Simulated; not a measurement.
# GdF4, B3LYP: a self-consistent calculation at fixed positions

Program: an electronic-structure code (development build), plane waves with its own PAW datasets. The system is an isolated atom, molecule or cluster in a periodic box.

## Input

Lengths are in Å, energies in eV and positions fractional. Keys for the starting density, mixing and convergence are left out.

```yaml
crystal:
  lattice:
    - [13.048427, 0.0, 0.0]
    - [0.0, 13.048427, 0.0]
    - [0.0, 0.0, 13.048427]
  atoms:
    - { symbol: Gd, position: [0.5, 0.5, 0.5], spin: 7 }
    - { symbol: F, position: [0.606819693, 0.606819693, 0.606819693] }
    - { symbol: F, position: [0.606819693, 0.393180307, 0.393180307] }
    - { symbol: F, position: [0.393180307, 0.606819693, 0.393180307] }
    - { symbol: F, position: [0.393180307, 0.393180307, 0.606819693] }
kpoints:
  mp_grid: { grid: [1, 1, 1], shift: [0, 0, 0] }
magnetization:
  spin_polarized: true
scf:
  occupations: { method: gaussian, width: 0.0174 }
hamiltonian:
  pseudopotentials: { kind: paw }
  xc: b3lyp
basis:
  ecutwfc: 420
```

## Result

- Free energy: -12589.9954 eV per cell, -2517.9991 eV per atom (its zero depends on the PAW datasets)
- Valence electrons: 46
- Spin: collinear
- Total spin moment of the cell: about 6.0 μB

Electrons near each atom are the smooth valence density's integral over a sphere (radii in Å: Gd 1.40, F 0.96). The spheres may overlap, only waves up to 11 Å⁻¹ are summed, and the values aren't ionic charges. The spin moments are the program's own, from other spheres that don't overlap.

| Atom | Electrons | Spin moment, μB |
|---|---|---|
| Gd 1 | 15.28 | 6.93 |
| F 2 | 6.55 | -0.27 |
| F 3 | 6.56 | -0.27 |
| F 4 | 6.55 | -0.27 |
| F 5 | 6.55 | -0.27 |

Long-wave Fourier components of the smooth valence density, as its integral over the cell times exp(-iG·r), in electrons:

| h k l | d, Å | Re | Im |
|---|---|---|---|
| 0 0 1 | 13.048 | -38.7 | 0.00 |
| 0 1 0 | 13.048 | -38.7 | 0.00 |
| 1 0 0 | 13.048 | -38.7 | 0.00 |
| 0 1 1 | 9.227 | 33.1 | 0.00 |
| 0 1 -1 | 9.227 | 33.1 | 0.00 |
| 1 0 1 | 9.227 | 33.1 | 0.00 |
| 1 0 -1 | 9.227 | 33.1 | 0.00 |
| 1 1 0 | 9.227 | 33.1 | 0.00 |
| 1 -1 0 | 9.227 | 33.1 | 0.00 |
| 1 1 1 | 7.534 | -28.6 | -6.78 |
| 1 1 -1 | 7.534 | -28.6 | 6.78 |
| 1 -1 1 | 7.534 | -28.6 | 6.78 |
| 1 -1 -1 | 7.534 | -28.6 | -6.78 |
| 0 0 2 | 6.524 | 21.0 | 0.00 |

This state isn't known to be the ground state.
